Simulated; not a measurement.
# Mn, PBE: a self-consistent calculation at fixed positions

Program: an electronic-structure code (development build), plane waves with its own PAW datasets. The system is an isolated atom, molecule or cluster in a periodic box.

## Input

Lengths are in Å, energies in eV and positions fractional. Keys for the starting density, mixing and convergence are left out.

```yaml
crystal:
  lattice:
    - [8.107392, 0.0, 0.0]
    - [0.0, 7.872257, 0.0]
    - [0.0, 0.0, 7.655842]
  atoms:
    - { symbol: Mn, position: [0.5, 0.5, 0.5], spin: 0.08 }
kpoints:
  mp_grid: { grid: [1, 1, 1], shift: [0.0, 0.0, 0.0] }
magnetization:
  spin_polarized: true
scf:
  occupations: { method: fermi_dirac, width: 0.0281 }
  lower_state_search: "off"
hamiltonian:
  pseudopotentials: { kind: paw }
  xc: pbe
basis:
  ecutwfc: 420
```

## Result

- Free energy: -3895.0409 eV per cell, -3895.0409 eV per atom (its zero depends on the PAW datasets)
- Valence electrons: 15
- Spin: collinear
- Total spin moment of the cell: about -5.0 μB

Electrons near each atom are the smooth valence density's integral over a sphere (radii in Å: Mn 1.40). The spheres may overlap, only waves up to 11 Å⁻¹ are summed, and the values aren't ionic charges. The spin moments are the program's own, from other spheres that don't overlap.

| Atom | Electrons | Spin moment, μB |
|---|---|---|
| Mn 1 | 13.52 | -5.02 |

Long-wave Fourier components of the smooth valence density, as its integral over the cell times exp(-iG·r), in electrons:

| h k l | d, Å | Re | Im |
|---|---|---|---|
| 1 0 0 | 8.107 | -14.0 | 0.00 |
| 0 1 0 | 7.872 | -13.9 | 0.00 |
| 0 0 1 | 7.656 | -13.8 | 0.00 |
| 1 1 0 | 5.648 | 13.1 | 0.00 |
| 1 -1 0 | 5.648 | 13.1 | 0.00 |
| 1 0 1 | 5.566 | 13.0 | 0.00 |
| 1 0 -1 | 5.566 | 13.0 | 0.00 |
| 0 1 1 | 5.488 | 13.0 | 0.00 |
| 0 1 -1 | 5.488 | 13.0 | 0.00 |
| 1 1 1 | 4.545 | -12.3 | 0.00 |
| 1 1 -1 | 4.545 | -12.3 | 0.00 |
| 1 -1 1 | 4.545 | -12.3 | 0.00 |
| 1 -1 -1 | 4.545 | -12.3 | 0.00 |
| 2 0 0 | 4.054 | 11.8 | 0.00 |

This state isn't known to be the ground state.
